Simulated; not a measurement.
# ZnCs2F6Mo, r2SCAN with spin-orbit coupling: a self-consistent calculation at fixed positions

Program: an electronic-structure code (development build), plane waves with its own PAW datasets. The cell is a known structure type with other elements put in, then strained and with its atoms displaced. It was generated, and needn't be a real material.

## Input

Lengths are in Å, energies in eV and positions fractional. Keys for the starting density, mixing and convergence are left out.

```yaml
crystal:
  lattice:
    - [0.039863, 4.591981, 4.454429]
    - [4.529391, 0.046075, 4.448217]
    - [4.53534, 4.591717, 0.040126]
  atoms:
    - { symbol: Zn, position: [0.523024, 0.495067, 0.486094] }
    - { symbol: Cs, position: [0.261788, 0.256287, 0.236828] }
    - { symbol: Cs, position: [0.749149, 0.750692, 0.761985] }
    - { symbol: F, position: [0.799185, 0.220628, 0.211409] }
    - { symbol: F, position: [0.216489, 0.769559, 0.247932] }
    - { symbol: F, position: [0.23499, 0.782975, 0.780199] }
    - { symbol: F, position: [0.773224, 0.230779, 0.77296] }
    - { symbol: F, position: [0.223289, 0.217551, 0.787831] }
    - { symbol: F, position: [0.771592, 0.77184, 0.232595] }
    - { symbol: Mo, position: [0.991927, 0.993346, 0.002387] }
kpoints:
  mp_grid: { grid: [4, 4, 4], shift: [0.5, 0.5, 0.5] }
magnetization:
  noncollinear: true
  spin_orbit: true
scf:
  occupations: { method: fermi_dirac }
hamiltonian:
  pseudopotentials: { kind: paw_fr }
  xc: r2scan
basis:
  ecutwfc: 500
```

## Result

- Free energy: -24495.5330 eV per cell, -2449.5533 eV per atom (its zero depends on the PAW datasets)
- Energy extrapolated to zero smearing: -24495.3353 eV per cell
- Valence electrons: 86
- k-points at the start of the run: 32
- Spin: spinor wavefunctions, with every site's spin moment under 0.01 μB

Electrons near each atom are the smooth valence density's integral over a sphere (radii in Å: Zn 1.40, Cs 1.40, F 0.96, Mo 1.40). The spheres may overlap, only waves up to 11 Å⁻¹ are summed, and the values aren't ionic charges.

| Atom | Electrons |
|---|---|
| Zn 1 | 10.88 |
| Cs 2 | 6.68 |
| Cs 3 | 6.69 |
| F 4 | 6.74 |
| F 5 | 6.70 |
| F 6 | 6.75 |
| F 7 | 6.72 |
| F 8 | 6.73 |
| F 9 | 6.75 |
| Mo 10 | 12.93 |

Long-wave Fourier components of the smooth valence density, as its integral over the cell times exp(-iG·r), in electrons:

| h k l | d, Å | Re | Im |
|---|---|---|---|
| 1 1 1 | 5.248 | 6.64 | 0.69 |
| 1 0 0 | 5.187 | 7.00 | 1.81 |
| 0 0 1 | 5.186 | 7.54 | -1.19 |
| 0 1 0 | 5.178 | 6.62 | 0.15 |
| 1 0 1 | 4.569 | 22.6 | -1.12 |
| 0 1 1 | 4.512 | 23.4 | 0.22 |
| 1 1 0 | 4.431 | 22.9 | -1.29 |
| 1 1 2 | 3.227 | 13.6 | 1.61 |
| 2 1 1 | 3.197 | 12.8 | -3.28 |
| 1 -1 0 | 3.194 | 13.4 | -1.09 |
| 1 2 1 | 3.173 | 13.5 | 0.99 |
| 0 1 -1 | 3.164 | 12.8 | -2.38 |
| 1 0 -1 | 3.150 | 13.2 | -0.08 |
| 2 1 2 | 2.761 | -1.25 | 1.22 |

A later search on this cell and these settings reached a state 157 meV per atom lower, so the state above isn't the ground state.
